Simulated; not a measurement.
# Cs2SbAuCl6, a composed functional: a self-consistent calculation at fixed positions

Program: an electronic-structure code (development build), plane waves with its own PAW datasets. The cell is a known structure type with other elements put in, at an estimated volume. It was generated, and needn't be a real material.

## Input

Lengths are in Å, energies in eV and positions fractional. Keys for the starting density, mixing and convergence are left out.

```yaml
crystal:
  lattice:
    - [0.0, 5.363416, 5.363416]
    - [5.363416, 0.0, 5.363416]
    - [5.363416, 5.363416, 0.0]
  atoms:
    - { symbol: Cs, position: [0.25, 0.25, 0.25] }
    - { symbol: Cs, position: [0.75, 0.75, 0.75] }
    - { symbol: Sb, position: [0.0, 0.0, 0.0] }
    - { symbol: Au, position: [0.5, 0.5, 0.5] }
    - { symbol: Cl, position: [0.75373, 0.24627, 0.24627] }
    - { symbol: Cl, position: [0.24627, 0.75373, 0.24627] }
    - { symbol: Cl, position: [0.24627, 0.75373, 0.75373] }
    - { symbol: Cl, position: [0.75373, 0.24627, 0.75373] }
    - { symbol: Cl, position: [0.24627, 0.24627, 0.75373] }
    - { symbol: Cl, position: [0.75373, 0.75373, 0.24627] }
kpoints:
  mp_grid: { grid: [3, 3, 3], shift: [0.0, 0.0, 0.0] }
magnetization:
  spin_polarized: false
scf:
  occupations: { method: fermi_dirac }
  lower_state_search: "off"
hamiltonian:
  pseudopotentials: { kind: paw }
  xc: { exchange: b88, correlation: none }
basis:
  ecutwfc: 420
```

## Result

- Free energy: -37116.8039 eV per cell, -3711.6804 eV per atom (its zero depends on the PAW datasets)
- Energy extrapolated to zero smearing: -37116.8020 eV per cell
- Valence electrons: 94
- k-points at the start of the run: 4
- Spin: not polarised

Electrons near each atom are the smooth valence density's integral over a sphere (radii in Å: Cs 1.40, Sb 1.40, Au 1.40, Cl 1.28). The spheres may overlap, only waves up to 11 Å⁻¹ are summed, and the values aren't ionic charges.

| Atom | Electrons |
|---|---|
| Cs 1 | 6.66 |
| Cs 2 | 6.66 |
| Sb 3 | 12.84 |
| Au 4 | 17.62 |
| Cl 5 | 6.20 |
| Cl 6 | 6.20 |
| Cl 7 | 6.20 |
| Cl 8 | 6.20 |
| Cl 9 | 6.20 |
| Cl 10 | 6.20 |

Long-wave Fourier components of the smooth valence density, as its integral over the cell times exp(-iG·r), in electrons:

| h k l | d, Å | Re | Im |
|---|---|---|---|
| 0 0 1 | 6.193 | -3.20 | 0.00 |
| 0 1 0 | 6.193 | -3.20 | 0.00 |
| 1 0 0 | 6.193 | -3.20 | 0.00 |
| 1 1 1 | 6.193 | -3.20 | 0.00 |
| 0 1 1 | 5.363 | 27.4 | 0.00 |
| 1 0 1 | 5.363 | 27.4 | 0.00 |
| 1 1 0 | 5.363 | 27.4 | 0.00 |
| 0 1 -1 | 3.792 | 23.6 | 0.00 |
| 1 0 -1 | 3.792 | 23.6 | 0.00 |
| 1 1 2 | 3.792 | 23.6 | 0.00 |
| 1 2 1 | 3.792 | 23.6 | 0.00 |
| 1 -1 0 | 3.792 | 23.6 | 0.00 |
| 2 1 1 | 3.792 | 23.6 | 0.00 |
| 0 1 2 | 3.234 | -3.39 | 0.00 |

This state isn't known to be the ground state.
